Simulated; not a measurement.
# SiP, a composed functional: a self-consistent calculation at fixed positions

Program: an electronic-structure code (development build), plane waves with its own PAW datasets. The cell is a known structure type with other elements put in, at an estimated volume. It was generated, and needn't be a real material.

## Input

Lengths are in Å, energies in eV and positions fractional. Keys for the starting density, mixing and convergence are left out.

```yaml
crystal:
  lattice:
    - [0.0, 2.481324, 2.481324]
    - [2.481324, 0.0, 2.481324]
    - [2.481324, 2.481324, 0.0]
  atoms:
    - { symbol: Si, position: [0.0, 0.0, 0.0] }
    - { symbol: P, position: [0.25, 0.25, 0.25] }
kpoints:
  mp_grid: { grid: [6, 6, 6], shift: [0.0, 0.0, 0.0] }
magnetization:
  spin_polarized: false
scf:
  occupations: { method: methfessel_paxton, width: 0.1313 }
  lower_state_search: "off"
hamiltonian:
  pseudopotentials: { kind: paw }
  xc:
    exchange: { pbe: { weight: 1.0, kappa: 1.155, mu: 0.158 } }
    correlation: pbesol
basis:
  ecutwfc: 420
```

## Result

- Free energy: -1375.8591 eV per cell, -687.9296 eV per atom (its zero depends on the PAW datasets)
- Energy extrapolated to zero smearing: -1375.8581 eV per cell
- Valence electrons: 9
- k-points at the start of the run: 16
- Spin: not polarised

Electrons near each atom are the smooth valence density's integral over a sphere (radii in Å: Si 1.40, P 1.39). The spheres may overlap, only waves up to 11 Å⁻¹ are summed, and the values aren't ionic charges.

| Atom | Electrons |
|---|---|
| Si 1 | 4.21 |
| P 2 | 5.30 |

Long-wave Fourier components of the smooth valence density, as the integral over the cell of the density times exp(-iG·r), in electrons:

| h k l | d, Å | Re | Im |
|---|---|---|---|
| 0 1 0 | 2.865 | 0.94 | -1.63 |
| 1 0 0 | 2.865 | 0.94 | -1.63 |
| 1 1 1 | 2.865 | 0.94 | 1.63 |
| 0 0 1 | 2.865 | 0.94 | -1.63 |
| 0 1 1 | 2.481 | -0.55 | 0.00 |
| 1 0 1 | 2.481 | -0.55 | 0.00 |
| 1 1 0 | 2.481 | -0.55 | 0.00 |
| 0 1 -1 | 1.755 | -0.09 | 0.00 |
| 1 0 -1 | 1.755 | -0.09 | 0.00 |
| 1 1 2 | 1.755 | -0.09 | 0.00 |
| 1 2 1 | 1.755 | -0.09 | 0.00 |
| 1 -1 0 | 1.755 | -0.09 | 0.00 |
| 2 1 1 | 1.755 | -0.09 | 0.00 |
| 0 1 2 | 1.496 | -0.26 | -0.26 |

This state isn't known to be the ground state.
